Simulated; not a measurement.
# MnKCs2F6, a composed functional: a self-consistent calculation at fixed positions

Program: an electronic-structure code (development build), plane waves with its own PAW datasets. The cell is a slab in vacuum. It was generated, and needn't be a real material.

## Input

Lengths are in Å, energies in eV and positions fractional. Keys for the starting density, mixing and convergence are left out.

```yaml
crystal:
  lattice:
    - [6.416197, 0.0, 0.0]
    - [-2.881472, -10.617044, 0.0]
    - [0.0, 0.0, 11.466038]
  atoms:
    - { symbol: Mn, position: [0.032207, 0.959795, 0.022144] }
    - { symbol: K, position: [0.661952, 0.227933, 0.136191] }
    - { symbol: Cs, position: [0.467669, 0.861068, 0.199545] }
    - { symbol: Cs, position: [0.8342, 0.593132, 0.085511] }
    - { symbol: F, position: [0.333501, 0.572384, 0.10255] }
    - { symbol: F, position: [0.982917, 0.870865, 0.173412] }
    - { symbol: F, position: [0.295089, 0.060159, 0.070764] }
    - { symbol: F, position: [0.007514, 0.375435, 0.212569] }
    - { symbol: F, position: [0.866609, 0.062357, 0.063616] }
    - { symbol: F, position: [0.454834, 0.390206, 0.208726] }
kpoints:
  mp_grid: { grid: [3, 2, 1], shift: [0.0, 0.0, 0.0] }
magnetization:
  spin_polarized: false
scf:
  occupations: { method: fermi_dirac, width: 0.0146 }
  lower_state_search: "off"
hamiltonian:
  pseudopotentials: { kind: paw }
  xc: { exchange: r2scan, correlation: pbesol }
basis:
  ecutwfc: 500
```

## Result

- Free energy: -21712.1735 eV per cell, -2171.2173 eV per atom (its zero depends on the PAW datasets)
- Energy extrapolated to zero smearing: -21712.1566 eV per cell
- Valence electrons: 84
- k-points at the start of the run: 4
- Spin: not polarised

Electrons near each atom are the smooth valence density's integral over a sphere (radii in Å: Mn 1.40, K 1.40, Cs 1.40, F 0.96). The spheres may overlap, only waves up to 11 Å⁻¹ are summed, and the values aren't ionic charges.

| Atom | Electrons |
|---|---|
| Mn 1 | 14.78 |
| K 2 | 7.84 |
| Cs 3 | 6.68 |
| Cs 4 | 6.67 |
| F 5 | 6.61 |
| F 6 | 6.71 |
| F 7 | 6.74 |
| F 8 | 6.59 |
| F 9 | 6.75 |
| F 10 | 6.56 |

Long-wave Fourier components of the smooth valence density, as its integral over the cell times exp(-iG·r), in electrons:

| h k l | d, Å | Re | Im |
|---|---|---|---|
| 0 0 1 | 11.466 | 54.2 | -50.4 |
| 0 1 0 | 10.617 | 14.0 | -1.01 |
| 0 1 1 | 7.790 | 13.4 | 1.74 |
| 0 1 -1 | 7.790 | 19.5 | 0.84 |
| 1 0 0 | 6.192 | 12.2 | -1.14 |
| 1 -1 0 | 6.088 | 10.7 | -6.61 |
| 0 0 2 | 5.733 | 4.42 | -49.0 |
| 1 0 1 | 5.448 | 13.3 | -0.72 |
| 1 0 -1 | 5.448 | 13.6 | -0.57 |
| 1 -1 1 | 5.377 | 11.4 | -7.70 |
| 1 -1 -1 | 5.377 | 12.2 | -7.73 |
| 0 2 0 | 5.309 | 20.4 | 9.97 |
| 0 1 2 | 5.045 | 17.3 | -0.22 |
| 0 1 -2 | 5.045 | 20.3 | 9.49 |

This state isn't known to be the ground state.
